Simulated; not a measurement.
# Li4Co2Si6, a composed functional: a self-consistent calculation at fixed positions

Program: an electronic-structure code (development build), plane waves with its own PAW datasets. The cell is a known structure type with other elements put in, then strained and with its atoms displaced. It was generated, and needn't be a real material.

## Input

Lengths are in Å, energies in eV and positions fractional. Keys for the starting density, mixing and convergence are left out.

```yaml
crystal:
  lattice:
    - [7.039055, 0.048877, 0.201895]
    - [-3.477198, 6.341418, -0.043322]
    - [0.10456, 0.034461, 3.765083]
  atoms:
    - { symbol: Li, position: [0.99472, 0.974848, 0.041691] }
    - { symbol: Li, position: [0.471537, 0.99289, 0.978873] }
    - { symbol: Li, position: [0.511594, 0.52995, 0.008734] }
    - { symbol: Li, position: [0.983692, 0.512888, 0.007395] }
    - { symbol: Co, position: [0.346941, 0.671117, 0.471932] }
    - { symbol: Co, position: [0.697191, 0.333568, 0.472526] }
    - { symbol: Si, position: [0.183332, 0.340725, 0.485176] }
    - { symbol: Si, position: [0.809485, 0.145981, 0.495904] }
    - { symbol: Si, position: [0.651387, 0.824883, 0.452622] }
    - { symbol: Si, position: [0.84422, 0.684121, 0.51396] }
    - { symbol: Si, position: [0.166493, 0.829051, 0.493604] }
    - { symbol: Si, position: [0.299738, 0.163912, 0.501344] }
kpoints:
  mp_grid: { grid: [3, 3, 5], shift: [0.0, 0.5, 0.5] }
magnetization:
  spin_polarized: false
scf:
  occupations: { method: fermi_dirac, width: 0.0362 }
  lower_state_search: "off"
hamiltonian:
  pseudopotentials: { kind: paw }
  xc: { exchange: pbe, correlation: pbe }
basis:
  ecutwfc: 420
```

## Result

- Free energy: -14878.9381 eV per cell, -1239.9115 eV per atom (its zero depends on the PAW datasets)
- Energy extrapolated to zero smearing: -14878.9208 eV per cell
- Valence electrons: 70
- k-points at the start of the run: 23
- Spin: not polarised

Electrons near each atom are the smooth valence density's integral over a sphere (radii in Å: Li 1.40, Co 1.39, Si 1.40). The spheres may overlap, only waves up to 11 Å⁻¹ are summed, and the values aren't ionic charges.

| Atom | Electrons |
|---|---|
| Li 1 | 3.01 |
| Li 2 | 2.83 |
| Li 3 | 2.89 |
| Li 4 | 2.86 |
| Co 5 | 17.50 |
| Co 6 | 17.10 |
| Si 7 | 4.19 |
| Si 8 | 4.43 |
| Si 9 | 4.66 |
| Si 10 | 4.10 |
| Si 11 | 4.24 |
| Si 12 | 4.08 |

Long-wave Fourier components of the smooth valence density, as its integral over the cell times exp(-iG·r), in electrons:

| h k l | d, Å | Re | Im |
|---|---|---|---|
| 0 1 0 | 6.365 | -12.1 | 2.08 |
| 1 0 0 | 6.188 | -11.3 | 1.55 |
| 1 -1 0 | 6.121 | -13.9 | 1.73 |
| 0 0 1 | 3.760 | -30.1 | -6.03 |
| 1 1 0 | 3.654 | 23.9 | -4.44 |
| 1 -2 0 | 3.612 | 23.9 | -3.54 |
| 2 -1 0 | 3.515 | 23.1 | -8.92 |
| 1 0 1 | 3.300 | 10.7 | 0.22 |
| 1 -1 1 | 3.263 | 13.6 | -0.98 |
| 0 1 1 | 3.263 | 11.4 | 2.44 |
| 0 1 -1 | 3.213 | 10.6 | -1.47 |
| 0 2 0 | 3.182 | -10.1 | 0.12 |
| 1 -1 -1 | 3.147 | 11.7 | -4.06 |
| 1 0 -1 | 3.134 | 9.74 | -2.74 |

This state isn't known to be the ground state.
